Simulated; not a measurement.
# DyIn, r2SCAN: a self-consistent calculation at fixed positions

Program: an electronic-structure code (development build), plane waves with its own PAW datasets. The cell is a known structure type with other elements put in, at an estimated volume. It was generated, and needn't be a real material.

## Input

Lengths are in Å, energies in eV and positions fractional. Keys for the starting density, mixing and convergence are left out.

```yaml
crystal:
  lattice:
    - [3.762585, 0.0, 0.0]
    - [0.0, 3.762585, 0.0]
    - [0.0, 0.0, 3.762585]
  atoms:
    - { symbol: Dy, position: [0.0, 0.0, 0.0] }
    - { symbol: In, position: [0.5, 0.5, 0.5] }
kpoints:
  mp_grid: { grid: [5, 5, 5], shift: [0.5, 0.5, 0.5] }
magnetization:
  spin_polarized: false
scf:
  occupations: { method: fermi_dirac }
  lower_state_search: standard
hamiltonian:
  pseudopotentials: { kind: paw }
  xc: r2scan
basis:
  ecutwfc: 500
```

## Result

- Free energy: -16226.5829 eV per cell, -8113.2914 eV per atom (its zero depends on the PAW datasets)
- Energy extrapolated to zero smearing: -16226.4104 eV per cell
- Valence electrons: 33
- k-points at the start of the run: 63 (the crystal's symmetry wasn't imposed)
- Spin: not polarised

Electrons near each atom are the smooth valence density's integral over a sphere (radii in Å: Dy 1.40, In 1.40). The spheres may overlap, only waves up to 11 Å⁻¹ are summed, and the values aren't ionic charges.

| Atom | Electrons |
|---|---|
| Dy 1 | 17.84 |
| In 2 | 11.55 |

Long-wave Fourier components of the smooth valence density, as its integral over the cell times exp(-iG·r), in electrons:

| h k l | d, Å | Re | Im |
|---|---|---|---|
| 0 0 1 | 3.763 | 5.46 | 0.00 |
| 0 1 0 | 3.763 | 5.46 | 0.00 |
| 1 0 0 | 3.763 | 5.46 | 0.00 |
| 0 1 1 | 2.660 | 18.2 | 0.00 |
| 0 1 -1 | 2.660 | 18.2 | 0.00 |
| 1 0 1 | 2.660 | 18.2 | 0.00 |
| 1 0 -1 | 2.660 | 18.2 | 0.00 |
| 1 1 0 | 2.660 | 18.2 | 0.00 |
| 1 -1 0 | 2.660 | 18.2 | 0.00 |
| 1 1 1 | 2.172 | 4.42 | 0.00 |
| 1 1 -1 | 2.172 | 4.42 | 0.00 |
| 1 -1 1 | 2.172 | 4.42 | 0.00 |
| 1 -1 -1 | 2.172 | 4.42 | 0.00 |
| 0 0 2 | 1.881 | 12.4 | 0.00 |

This state isn't known to be the ground state.
